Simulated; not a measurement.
# V2F10Ca2, revPBE +U: a self-consistent calculation at fixed positions

Program: an electronic-structure code (development build), plane waves with its own PAW datasets. The cell is a known structure type with other elements put in, at an estimated volume. It was generated, and needn't be a real material.

## Input

Lengths are in Å, energies in eV and positions fractional. Keys for the starting density, mixing and convergence are left out.

```yaml
crystal:
  lattice:
    - [4.48159069, 3.22097156, 0.0]
    - [4.48159069, -3.22097156, 0.0]
    - [3.26925651, 0.0, -6.74775705]
  atoms:
    - { symbol: V, position: [0.0, 0.0, 0.0] }
    - { symbol: V, position: [0.0, 0.0, 0.5] }
    - { symbol: F, position: [0.7497, 0.7957, 0.1174] }
    - { symbol: F, position: [0.2043, 0.2503, 0.3826] }
    - { symbol: F, position: [0.2503, 0.2043, 0.8826] }
    - { symbol: F, position: [0.7957, 0.7497, 0.6174] }
    - { symbol: Ca, position: [0.5426, 0.4574, 0.75] }
    - { symbol: Ca, position: [0.4574, 0.5426, 0.25] }
    - { symbol: F, position: [0.7163, 0.3031, 0.0291] }
    - { symbol: F, position: [0.6969, 0.2837, 0.4709] }
    - { symbol: F, position: [0.2837, 0.6969, 0.9709] }
    - { symbol: F, position: [0.3031, 0.7163, 0.5291] }
    - { symbol: F, position: [0.9279, 0.0721, 0.75] }
    - { symbol: F, position: [0.0721, 0.9279, 0.25] }
kpoints:
  mp_grid: { grid: [4, 4, 3], shift: [0.5, 0.5, 0.5] }
magnetization:
  spin_polarized: false
scf:
  occupations: { method: fermi_dirac, width: 0.0341 }
  lower_state_search: "off"
hamiltonian:
  pseudopotentials: { kind: paw }
  xc: revpbe
  hubbard:
    projectors: all-electron-ortho-atomic
    sites: [{ species: V, l: d, u_eff: 3.88 }]
basis:
  ecutwfc: 420
```

## Result

- Free energy: -17580.7330 eV per cell, -1255.7666 eV per atom (its zero depends on the PAW datasets)
- Energy extrapolated to zero smearing: -17580.7330 eV per cell
- Valence electrons: 116
- k-points at the start of the run: 16
- Spin: not polarised

Electrons near each atom are the smooth valence density's integral over a sphere (radii in Å: V 1.40, F 0.96, Ca 1.40). The spheres may overlap, only waves up to 11 Å⁻¹ are summed, and the values aren't ionic charges.

| Atom | Electrons |
|---|---|
| V 1 | 13.41 |
| V 2 | 13.41 |
| F 3 | 6.78 |
| F 4 | 6.78 |
| F 5 | 6.78 |
| F 6 | 6.78 |
| Ca 7 | 8.55 |
| Ca 8 | 8.55 |
| F 9 | 6.78 |
| F 10 | 6.78 |
| F 11 | 6.78 |
| F 12 | 6.78 |
| F 13 | 6.81 |
| F 14 | 6.81 |

Eigenvalues of the Hubbard occupation matrices (for one spin):

- V 1 3d: 0.10 0.11 0.17 0.22 0.99
- V 2 3d: 0.10 0.11 0.17 0.22 0.99

Long-wave Fourier components of the smooth valence density, as its integral over the cell times exp(-iG·r), in electrons:

| h k l | d, Å | Re | Im |
|---|---|---|---|
| 0 1 0 | 5.034 | 14.7 | 0.00 |
| 1 0 0 | 5.034 | 14.7 | 0.00 |
| 1 0 1 | 4.693 | -5.84 | 0.00 |
| 0 1 1 | 4.693 | 5.84 | 0.00 |
| 1 1 0 | 4.033 | 46.3 | 0.00 |
| 0 1 -1 | 3.593 | -2.99 | 0.00 |
| 1 0 -1 | 3.593 | 2.99 | 0.00 |
| 1 1 2 | 3.425 | 18.8 | 0.00 |
| 0 0 2 | 3.374 | 17.7 | 0.00 |
| 0 1 2 | 3.240 | 35.3 | 0.00 |
| 1 0 2 | 3.240 | 35.3 | 0.00 |
| 1 -1 0 | 3.221 | 36.6 | 0.00 |
| 1 -1 1 | 2.907 | -0.78 | 0.00 |
| 1 -1 -1 | 2.907 | 0.78 | 0.00 |

This state isn't known to be the ground state.
